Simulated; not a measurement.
# BaMoP2O8, PBE: a self-consistent calculation at fixed positions

Program: an electronic-structure code (development build), plane waves with its own PAW datasets. The cell matches entry 1001653 of the Crystallography Open Database, at 1.039 times its volume per atom.

## Input

Lengths are in Å, energies in eV and positions fractional. Keys for the starting density, mixing and convergence are left out.

```yaml
crystal:
  lattice:
    - [4.157847, 2.671483, 0.0]
    - [4.157847, -2.671483, 0.0]
    - [0.659341, 0.0, -7.88815]
  atoms:
    - { symbol: Ba, position: [0.0, 0.0, 0.0] }
    - { symbol: Mo, position: [0.0, 0.0, 0.5] }
    - { symbol: P, position: [0.6294, 0.6294, 0.7101] }
    - { symbol: P, position: [0.3706, 0.3706, 0.2899] }
    - { symbol: O, position: [0.2852, 0.7632, 0.6877] }
    - { symbol: O, position: [0.2368, 0.7148, 0.3123] }
    - { symbol: O, position: [0.7148, 0.2368, 0.3123] }
    - { symbol: O, position: [0.7632, 0.2852, 0.6877] }
    - { symbol: O, position: [0.7652, 0.7652, 0.5608] }
    - { symbol: O, position: [0.2348, 0.2348, 0.4392] }
    - { symbol: O, position: [0.6862, 0.6862, 0.8878] }
    - { symbol: O, position: [0.3138, 0.3138, 0.1122] }
kpoints:
  mp_grid: { grid: [4, 4, 3], shift: [0.5, 0.5, 0.0] }
magnetization:
  spin_polarized: false
scf:
  occupations: { method: fermi_dirac }
  lower_state_search: "off"
hamiltonian:
  pseudopotentials: { kind: paw }
  xc: pbe
basis:
  ecutwfc: 420
```

## Result

- Free energy: -16964.5122 eV per cell, -1413.7093 eV per atom (its zero depends on the PAW datasets)
- Energy extrapolated to zero smearing: -16964.3779 eV per cell
- Valence electrons: 82
- k-points at the start of the run: 16
- Spin: not polarised

Electrons near each atom are the smooth valence density's integral over a sphere (radii in Å: Ba 1.40, Mo 1.40, P 1.39, O 0.95). The spheres may overlap, only waves up to 11 Å⁻¹ are summed, and the values aren't ionic charges.

| Atom | Electrons |
|---|---|
| Ba 1 | 7.30 |
| Mo 2 | 12.94 |
| P 3 | 9.44 |
| P 4 | 9.44 |
| O 5 | 5.89 |
| O 6 | 5.89 |
| O 7 | 5.89 |
| O 8 | 5.89 |
| O 9 | 5.90 |
| O 10 | 5.90 |
| O 11 | 5.86 |
| O 12 | 5.86 |

Long-wave Fourier components of the smooth valence density, as its integral over the cell times exp(-iG·r), in electrons:

| h k l | d, Å | Re | Im |
|---|---|---|---|
| 0 0 1 | 7.888 | -17.1 | 0.00 |
| 0 1 0 | 4.490 | 7.49 | 0.00 |
| 1 0 0 | 4.490 | 7.49 | 0.00 |
| 1 1 0 | 4.143 | 17.2 | 0.00 |
| 0 1 1 | 3.981 | -20.6 | 0.00 |
| 1 0 1 | 3.981 | -20.6 | 0.00 |
| 0 0 2 | 3.944 | 4.77 | 0.00 |
| 0 1 -1 | 3.829 | 6.41 | 0.00 |
| 1 0 -1 | 3.829 | 6.41 | 0.00 |
| 1 1 1 | 3.801 | 6.24 | 0.00 |
| 1 1 -1 | 3.549 | -20.9 | 0.00 |
| 0 1 2 | 3.032 | 12.9 | 0.00 |
| 1 0 2 | 3.032 | 12.9 | 0.00 |
| 1 1 2 | 2.984 | -6.03 | 0.00 |

This state isn't known to be the ground state.
